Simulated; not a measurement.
# Be2Li2Ge2, PBE: a self-consistent calculation at fixed positions

Program: an electronic-structure code (development build), plane waves with its own PAW datasets. The cell is a known structure type with other elements put in, at an estimated volume. It was generated, and needn't be a real material.

## Input

Lengths are in Å, energies in eV and positions fractional. Keys for the starting density, mixing and convergence are left out.

```yaml
crystal:
  lattice:
    - [3.641347, 0.0, 0.0]
    - [0.0, 3.641347, 0.0]
    - [0.0, 0.0, 6.072602]
  atoms:
    - { symbol: Be, position: [0.0, 0.0, 0.0] }
    - { symbol: Be, position: [0.5, 0.5, 0.0] }
    - { symbol: Li, position: [0.5, 0.0, 0.659] }
    - { symbol: Li, position: [0.0, 0.5, 0.341] }
    - { symbol: Ge, position: [0.5, 0.0, 0.219] }
    - { symbol: Ge, position: [0.0, 0.5, 0.781] }
kpoints:
  mp_grid: { grid: [5, 5, 3], shift: [0.5, 0.5, 0.5] }
magnetization:
  spin_polarized: false
scf:
  occupations: { method: fermi_dirac, width: 0.0157 }
  lower_state_search: "off"
hamiltonian:
  pseudopotentials: { kind: paw }
  xc: pbe
basis:
  ecutwfc: 420
```

## Result

- Free energy: -9185.2316 eV per cell, -1530.8719 eV per atom (its zero depends on the PAW datasets)
- Energy extrapolated to zero smearing: -9185.2296 eV per cell
- Valence electrons: 38
- k-points at the start of the run: 12
- Spin: not polarised

Electrons near each atom are the smooth valence density's integral over a sphere (radii in Å: Be 1.31, Li 1.40, Ge 1.40). The spheres may overlap, only waves up to 11 Å⁻¹ are summed, and the values aren't ionic charges.

| Atom | Electrons |
|---|---|
| Be 1 | 2.23 |
| Be 2 | 2.23 |
| Li 3 | 2.84 |
| Li 4 | 2.84 |
| Ge 5 | 13.22 |
| Ge 6 | 13.22 |

Long-wave Fourier components of the smooth valence density, as its integral over the cell times exp(-iG·r), in electrons:

| h k l | d, Å | Re | Im |
|---|---|---|---|
| 0 0 1 | 6.073 | 5.12 | 0.00 |
| 0 1 1 | 3.123 | 0.00 | -16.3 |
| 0 1 -1 | 3.123 | 0.00 | 16.3 |
| 1 0 1 | 3.123 | 0.00 | 16.3 |
| 1 0 -1 | 3.123 | 0.00 | -16.3 |
| 0 0 2 | 3.036 | -18.3 | 0.00 |
| 1 1 0 | 2.575 | -20.3 | 0.00 |
| 1 -1 0 | 2.575 | -20.3 | 0.00 |
| 1 1 1 | 2.370 | -0.95 | 0.00 |
| 1 1 -1 | 2.370 | -0.95 | 0.00 |
| 1 -1 1 | 2.370 | -0.95 | 0.00 |
| 1 -1 -1 | 2.370 | -0.95 | 0.00 |
| 0 1 2 | 2.332 | 0.00 | -9.13 |
| 0 1 -2 | 2.332 | 0.00 | 9.13 |

This state isn't known to be the ground state.
